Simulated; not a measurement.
# Th, PBE: a self-consistent calculation at fixed positions

Program: an electronic-structure code (development build), plane waves with its own PAW datasets. The cell matches entry 9008553 of the Crystallography Open Database, at 0.974 times its volume per atom.

## Input

Lengths are in Å, energies in eV and positions fractional. Keys for the starting density, mixing and convergence are left out.

```yaml
crystal:
  lattice:
    - [-2.03731325, 2.03731325, 2.03731325]
    - [2.03731325, -2.03731325, 2.03731325]
    - [2.03731325, 2.03731325, -2.03731325]
  atoms:
    - { symbol: Th, position: [0.0, 0.0, 0.0] }
kpoints:
  mp_grid: { grid: [6, 6, 6], shift: [0.0, 0.0, 0.0] }
magnetization:
  spin_polarized: false
scf:
  occupations: { method: fermi_dirac }
hamiltonian:
  pseudopotentials: { kind: paw }
  xc: pbe
basis:
  ecutwfc: 420
```

## Result

- Free energy: -13233.5324 eV per cell, -13233.5324 eV per atom (its zero depends on the PAW datasets)
- Energy extrapolated to zero smearing: -13233.4986 eV per cell
- Valence electrons: 12
- k-points at the start of the run: 16
- Spin: not polarised

Electrons near each atom are the smooth valence density's integral over a sphere (radii in Å: Th 1.40). The spheres may overlap, only waves up to 11 Å⁻¹ are summed, and the values aren't ionic charges.

| Atom | Electrons |
|---|---|
| Th 1 | 8.60 |

Long-wave Fourier components of the smooth valence density, as its integral over the cell times exp(-iG·r), in electrons:

| h k l | d, Å | Re | Im |
|---|---|---|---|
| 0 0 1 | 2.881 | 3.42 | 0.00 |
| 0 1 0 | 2.881 | 3.42 | 0.00 |
| 0 1 -1 | 2.881 | 3.42 | 0.00 |
| 1 0 0 | 2.881 | 3.42 | 0.00 |
| 1 0 -1 | 2.881 | 3.42 | 0.00 |
| 1 -1 0 | 2.881 | 3.42 | 0.00 |
| 1 1 -1 | 2.037 | 1.14 | 0.00 |
| 1 -1 1 | 2.037 | 1.14 | 0.00 |
| 1 -1 -1 | 2.037 | 1.14 | 0.00 |
| 0 1 1 | 1.663 | 0.16 | 0.00 |
| 0 1 -2 | 1.663 | 0.16 | 0.00 |
| 0 2 -1 | 1.663 | 0.16 | 0.00 |
| 1 0 1 | 1.663 | 0.16 | 0.00 |
| 1 0 -2 | 1.663 | 0.16 | 0.00 |

This state isn't known to be the ground state.
